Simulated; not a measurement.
# K2Sn2Hg2, a composed functional: a self-consistent calculation at fixed positions

Program: an electronic-structure code (development build), plane waves with its own PAW datasets. The cell is a known structure type with other elements put in, at an estimated volume. It was generated, and needn't be a real material.

## Input

Lengths are in Å, energies in eV and positions fractional. Keys for the starting density, mixing and convergence are left out.

```yaml
crystal:
  lattice:
    - [4.133539, 0.0, 0.0]
    - [-2.066769, 3.579753, 0.0]
    - [0.0, 0.0, 12.914537]
  atoms:
    - { symbol: K, position: [0.3333, 0.6667, 0.0] }
    - { symbol: K, position: [0.6666, 0.3333, 0.5] }
    - { symbol: Sn, position: [0.0, 0.0, 0.2823] }
    - { symbol: Sn, position: [0.0, 0.0, 0.7823] }
    - { symbol: Hg, position: [0.3333, 0.6667, 0.6795] }
    - { symbol: Hg, position: [0.6666, 0.3333, 0.1795] }
kpoints:
  mp_grid: { grid: [5, 5, 2], shift: [0.0, 0.0, 0.5] }
magnetization:
  spin_polarized: false
scf:
  occupations: { method: fermi_dirac, width: 0.1268 }
  lower_state_search: "off"
hamiltonian:
  pseudopotentials: { kind: paw }
  xc: { exchange: b88, correlation: lda }
basis:
  ecutwfc: 420
```

## Result

- Free energy: -43227.5223 eV per cell, -7204.5870 eV per atom (its zero depends on the PAW datasets)
- Energy extrapolated to zero smearing: -43227.4295 eV per cell
- Valence electrons: 86
- k-points at the start of the run: 15
- Spin: not polarised

Electrons near each atom are the smooth valence density's integral over a sphere (radii in Å: K 1.40, Sn 1.40, Hg 1.40). The spheres may overlap, only waves up to 11 Å⁻¹ are summed, and the values aren't ionic charges.

| Atom | Electrons |
|---|---|
| K 1 | 7.87 |
| K 2 | 7.87 |
| Sn 3 | 12.31 |
| Sn 4 | 12.31 |
| Hg 5 | 18.77 |
| Hg 6 | 18.77 |

Long-wave Fourier components of the smooth valence density, as its integral over the cell times exp(-iG·r), in electrons:

| h k l | d, Å | Re | Im |
|---|---|---|---|
| 0 0 2 | 6.457 | -30.0 | -18.1 |
| 0 1 0 | 3.580 | -1.26 | 0.00 |
| 1 0 0 | 3.580 | -1.27 | -0.01 |
| 1 -1 0 | 3.580 | -1.27 | -0.01 |
| 0 1 1 | 3.450 | -21.7 | -0.51 |
| 0 1 -1 | 3.450 | 21.7 | -0.51 |
| 1 0 1 | 3.450 | 21.7 | 0.51 |
| 1 0 -1 | 3.450 | -21.7 | 0.50 |
| 1 -1 1 | 3.450 | -21.7 | -0.51 |
| 1 -1 -1 | 3.450 | 21.7 | -0.50 |
| 0 0 4 | 3.229 | 16.9 | 13.4 |
| 0 1 2 | 3.131 | -12.6 | 16.8 |
| 0 1 -2 | 3.131 | -12.6 | -16.8 |
| 1 0 2 | 3.131 | -12.6 | 16.8 |

This state isn't known to be the ground state.
